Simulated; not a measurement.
# Au4Cl4, revPBE0: a self-consistent calculation at fixed positions

Program: an electronic-structure code (development build), plane waves with its own PAW datasets. The cell is a known structure type with other elements put in, then strained and with its atoms displaced. It was generated, and needn't be a real material.

## Input

Lengths are in Å, energies in eV and positions fractional. Keys for the starting density, mixing and convergence are left out.

```yaml
crystal:
  lattice:
    - [-3.355912, 3.373422, 4.536311]
    - [3.335345, -3.396691, 4.538338]
    - [3.417414, 3.458192, -4.553765]
  atoms:
    - { symbol: Au, position: [0.9911, 0.994759, 0.009245] }
    - { symbol: Au, position: [0.003137, 0.486152, 0.994578] }
    - { symbol: Au, position: [0.502635, 0.006259, 0.508606] }
    - { symbol: Au, position: [0.00707, 0.005326, 0.506645] }
    - { symbol: Cl, position: [0.443464, 0.19096, 0.253084] }
    - { symbol: Cl, position: [0.177235, 0.437179, 0.754519] }
    - { symbol: Cl, position: [0.571343, 0.81598, 0.740375] }
    - { symbol: Cl, position: [0.826129, 0.56497, 0.265174] }
kpoints:
  mp_grid: { grid: [2, 2, 2], shift: [0, 0, 0] }
magnetization:
  spin_polarized: false
scf:
  occupations: { method: fermi_dirac }
hamiltonian:
  pseudopotentials: { kind: paw }
  xc: revpbe0
basis:
  ecutwfc: 420
```

## Result

The hybrid ran on the mesh above. Its free energy and density were then corrected to a 4×4×4 mesh, by adding the change that a revPBE run showed between the two meshes.

- Free energy: -56959.1592 eV per cell, -7119.8949 eV per atom (its zero depends on the PAW datasets)
- Valence electrons: 104
- k-points at the start of the run: 8
- Spin: not polarised

Electrons near each atom are the smooth valence density's integral over a sphere (radii in Å: Au 1.40, Cl 1.28). The spheres may overlap, only waves up to 11 Å⁻¹ are summed, and the values aren't ionic charges.

| Atom | Electrons |
|---|---|
| Au 1 | 17.76 |
| Au 2 | 17.80 |
| Au 3 | 17.77 |
| Au 4 | 17.77 |
| Cl 5 | 6.20 |
| Cl 6 | 6.32 |
| Cl 7 | 6.32 |
| Cl 8 | 6.23 |

Long-wave Fourier components of the smooth valence density, as the integral over the cell of the density times exp(-iG·r), in electrons:

| h k l | d, Å | Re | Im |
|---|---|---|---|
| 0 1 -1 | 5.471 | -26.2 | -0.42 |
| 1 0 0 | 5.444 | 27.0 | 0.58 |
| 1 0 -1 | 5.429 | 26.7 | 0.74 |
| 0 1 0 | 5.405 | 26.2 | -2.08 |
| 0 0 1 | 4.846 | -0.78 | 1.10 |
| 1 -1 0 | 4.759 | -0.52 | 1.45 |
| 1 1 -1 | 4.537 | -0.15 | 3.15 |
| 1 -1 1 | 3.415 | -16.1 | 1.32 |
| 1 -1 -1 | 3.376 | 16.0 | 3.57 |
| 1 1 -2 | 3.323 | 11.3 | 1.93 |
| 1 1 0 | 3.301 | -11.5 | 0.49 |
| 0 2 -1 | 3.284 | 10.8 | 3.84 |
| 2 0 -1 | 3.283 | -12.0 | 1.97 |
| 0 1 -2 | 2.914 | 25.8 | 3.76 |

This state isn't known to be the ground state.
